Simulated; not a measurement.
# SnCs2F6, PBE: a self-consistent calculation at fixed positions

Program: an electronic-structure code (development build), plane waves with its own PAW datasets. The cell is a known structure type with other elements put in, then strained and with its atoms displaced. It was generated, and needn't be a real material.

## Input

Lengths are in Å, energies in eV and positions fractional. Keys for the starting density, mixing and convergence are left out.

```yaml
crystal:
  lattice:
    - [0.126809, 4.549322, 4.916952]
    - [4.555732, 0.157751, 4.886011]
    - [4.608805, 4.571453, 0.104678]
  atoms:
    - { symbol: Sn, position: [0.033265, 0.943438, 0.031768] }
    - { symbol: Cs, position: [0.226484, 0.279039, 0.242932] }
    - { symbol: Cs, position: [0.752553, 0.745932, 0.715721] }
    - { symbol: F, position: [0.846545, 0.202616, 0.208352] }
    - { symbol: F, position: [0.221002, 0.776646, 0.215799] }
    - { symbol: F, position: [0.178715, 0.785608, 0.799005] }
    - { symbol: F, position: [0.824697, 0.218878, 0.724087] }
    - { symbol: F, position: [0.244366, 0.206059, 0.738795] }
    - { symbol: F, position: [0.731185, 0.764908, 0.278578] }
kpoints:
  mp_grid: { grid: [4, 4, 4], shift: [0.0, 0.0, 0.0] }
magnetization:
  spin_polarized: false
scf:
  occupations: { method: fermi_dirac }
  lower_state_search: "off"
hamiltonian:
  pseudopotentials: { kind: paw }
  xc: pbe
basis:
  ecutwfc: 420
```

## Result

- Free energy: -22220.2933 eV per cell, -2468.9215 eV per atom (its zero depends on the PAW datasets)
- Energy extrapolated to zero smearing: -22220.2933 eV per cell
- Valence electrons: 74
- k-points at the start of the run: 36
- Spin: not polarised

Electrons near each atom are the smooth valence density's integral over a sphere (radii in Å: Sn 1.40, Cs 1.40, F 0.96). The spheres may overlap, only waves up to 11 Å⁻¹ are summed, and the values aren't ionic charges.

| Atom | Electrons |
|---|---|
| Sn 1 | 13.35 |
| Cs 2 | 6.69 |
| Cs 3 | 6.69 |
| F 4 | 6.69 |
| F 5 | 6.90 |
| F 6 | 6.77 |
| F 7 | 6.63 |
| F 8 | 6.65 |
| F 9 | 6.62 |

Long-wave Fourier components of the smooth valence density, as its integral over the cell times exp(-iG·r), in electrons:

| h k l | d, Å | Re | Im |
|---|---|---|---|
| 1 1 1 | 5.473 | 18.4 | 0.17 |
| 0 0 1 | 5.316 | 12.1 | -2.08 |
| 1 0 0 | 5.268 | 21.9 | -3.23 |
| 0 1 0 | 5.222 | 17.2 | 4.04 |
| 1 1 0 | 4.847 | 11.7 | -2.67 |
| 0 1 1 | 4.516 | 13.5 | 3.91 |
| 1 0 1 | 4.478 | 12.2 | -7.61 |
| 2 1 1 | 3.337 | 4.29 | -3.67 |
| 1 2 1 | 3.329 | 5.56 | 1.86 |
| 1 0 -1 | 3.280 | 6.79 | -5.18 |
| 1 1 2 | 3.244 | 3.67 | -1.59 |
| 0 1 -1 | 3.243 | 3.00 | 3.99 |
| 1 -1 0 | 3.118 | 6.78 | -1.18 |
| 2 2 1 | 2.930 | 3.57 | -0.51 |

This state isn't known to be the ground state.
